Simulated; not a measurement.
# Cd3Y, PBE: a self-consistent calculation at fixed positions

Program: an electronic-structure code (development build), plane waves with its own PAW datasets. The cell is strained, with displaced atoms. It was generated, and needn't be a real material.

## Input

Lengths are in Å, energies in eV and positions fractional. Keys for the starting density, mixing and convergence are left out.

```yaml
crystal:
  lattice:
    - [0.02663, 3.830325, 3.741764]
    - [3.853535, 0.014296, 3.754098]
    - [3.837648, 3.826771, 0.030184]
  atoms:
    - { symbol: Cd, position: [0.249909, 0.208708, 0.299578] }
    - { symbol: Cd, position: [0.816649, 0.783574, 0.707036] }
    - { symbol: "Y", position: [0.002264, 0.04274, 0.001565] }
    - { symbol: Cd, position: [0.524503, 0.506249, 0.482376] }
kpoints:
  mp_grid: { grid: [4, 4, 4], shift: [0.5, 0.5, 0.0] }
magnetization:
  spin_polarized: false
scf:
  occupations: { method: methfessel_paxton, width: 0.1412 }
  lower_state_search: "off"
hamiltonian:
  pseudopotentials: { kind: paw }
  xc: pbe
basis:
  ecutwfc: 420
```

## Result

- Free energy: -28612.6192 eV per cell, -7153.1548 eV per atom (its zero depends on the PAW datasets)
- Energy extrapolated to zero smearing: -28612.6196 eV per cell
- Valence electrons: 71
- k-points at the start of the run: 32
- Spin: not polarised

Electrons near each atom are the smooth valence density's integral over a sphere (radii in Å: Cd 1.40, Y 1.40). The spheres may overlap, only waves up to 11 Å⁻¹ are summed, and the values aren't ionic charges.

| Atom | Electrons |
|---|---|
| Cd 1 | 18.72 |
| Cd 2 | 18.71 |
| Y 3 | 8.75 |
| Cd 4 | 18.60 |

Long-wave Fourier components of the smooth valence density, as the integral over the cell of the density times exp(-iG·r), in electrons:

| h k l | d, Å | Re | Im |
|---|---|---|---|
| 1 1 1 | 4.409 | -14.2 | 0.25 |
| 0 1 0 | 4.387 | -1.70 | -1.14 |
| 1 0 0 | 4.368 | -2.21 | 1.01 |
| 0 0 1 | 4.362 | -18.3 | -1.68 |
| 0 1 1 | 3.832 | -9.15 | -0.85 |
| 1 0 1 | 3.821 | -8.00 | 6.20 |
| 1 1 0 | 3.733 | -6.00 | 0.34 |
| 1 1 2 | 2.710 | 40.8 | -6.52 |
| 1 -1 0 | 2.702 | 41.0 | -6.02 |
| 1 2 1 | 2.689 | 38.7 | -8.05 |
| 2 1 1 | 2.676 | 37.4 | -13.5 |
| 0 1 -1 | 2.664 | 37.7 | -2.01 |
| 1 0 -1 | 2.659 | 37.4 | -7.26 |
| 1 2 2 | 2.315 | -5.63 | -2.32 |

This state isn't known to be the ground state.
